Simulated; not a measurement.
# Co2O4, r2SCAN: a self-consistent calculation at fixed positions

Program: an electronic-structure code (development build), plane waves with its own PAW datasets. The cell is a known structure type with other elements put in, at an estimated volume. It was generated, and needn't be a real material.

## Input

Lengths are in Å, energies in eV and positions fractional. Keys for the starting density, mixing and convergence are left out.

```yaml
crystal:
  lattice:
    - [4.316099, 0.0, 0.0]
    - [0.0, 4.316099, 0.0]
    - [0.0, 0.0, 2.819306]
  atoms:
    - { symbol: Co, position: [0.0, 0.0, 0.0], spin: 3.0 }
    - { symbol: Co, position: [0.5, 0.5, 0.5], spin: 3.0 }
    - { symbol: O, position: [0.30515, 0.30515, 0.0], spin: 0.0 }
    - { symbol: O, position: [0.19485, 0.80515, 0.5], spin: 0.0 }
    - { symbol: O, position: [0.69485, 0.69485, 0.0], spin: 0.0 }
    - { symbol: O, position: [0.80515, 0.19485, 0.5], spin: 0.0 }
kpoints:
  mp_grid: { grid: [4, 4, 6], shift: [0.0, 0.0, 0.5] }
magnetization:
  spin_polarized: true
scf:
  occupations: { method: fermi_dirac }
hamiltonian:
  pseudopotentials: { kind: paw }
  xc: r2scan
basis:
  ecutwfc: 500
```

## Result

- Free energy: -12533.7172 eV per cell, -2088.9529 eV per atom (its zero depends on the PAW datasets)
- Energy extrapolated to zero smearing: -12533.6917 eV per cell
- Valence electrons: 58
- k-points at the start of the run: 18
- Spin: collinear
- Total spin moment of the cell: about 2.0 μB

Electrons near each atom are the smooth valence density's integral over a sphere (radii in Å: Co 1.39, O 0.95). The spheres may overlap, only waves up to 11 Å⁻¹ are summed, and the values aren't ionic charges. The spin moments are the program's own, from other spheres that don't overlap.

| Atom | Electrons | Spin moment, μB |
|---|---|---|
| Co 1 | 18.30 | 0.55 |
| Co 2 | 18.30 | 0.55 |
| O 3 | 5.71 | 0.20 |
| O 4 | 5.71 | 0.20 |
| O 5 | 5.71 | 0.20 |
| O 6 | 5.71 | 0.20 |

Long-wave Fourier components of the smooth valence density, as the integral over the cell of the density times exp(-iG·r), in electrons:

| h k l | d, Å | Re | Im |
|---|---|---|---|
| 1 1 0 | 3.052 | 26.9 | 0.00 |
| 1 -1 0 | 3.052 | 26.9 | 0.00 |
| 0 1 1 | 2.360 | 16.6 | 0.00 |
| 0 1 -1 | 2.360 | 16.6 | 0.00 |
| 1 0 1 | 2.360 | 16.6 | 0.00 |
| 1 0 -1 | 2.360 | 16.6 | 0.00 |
| 0 2 0 | 2.158 | 10.1 | 0.00 |
| 2 0 0 | 2.158 | 10.1 | 0.00 |
| 1 1 1 | 2.071 | -11.1 | 0.00 |
| 1 1 -1 | 2.071 | -11.1 | 0.00 |
| 1 -1 1 | 2.071 | 11.1 | 0.00 |
| 1 -1 -1 | 2.071 | 11.1 | 0.00 |
| 1 2 0 | 1.930 | 6.92 | 0.00 |
| 1 -2 0 | 1.930 | -6.92 | 0.00 |

This state isn't known to be the ground state.
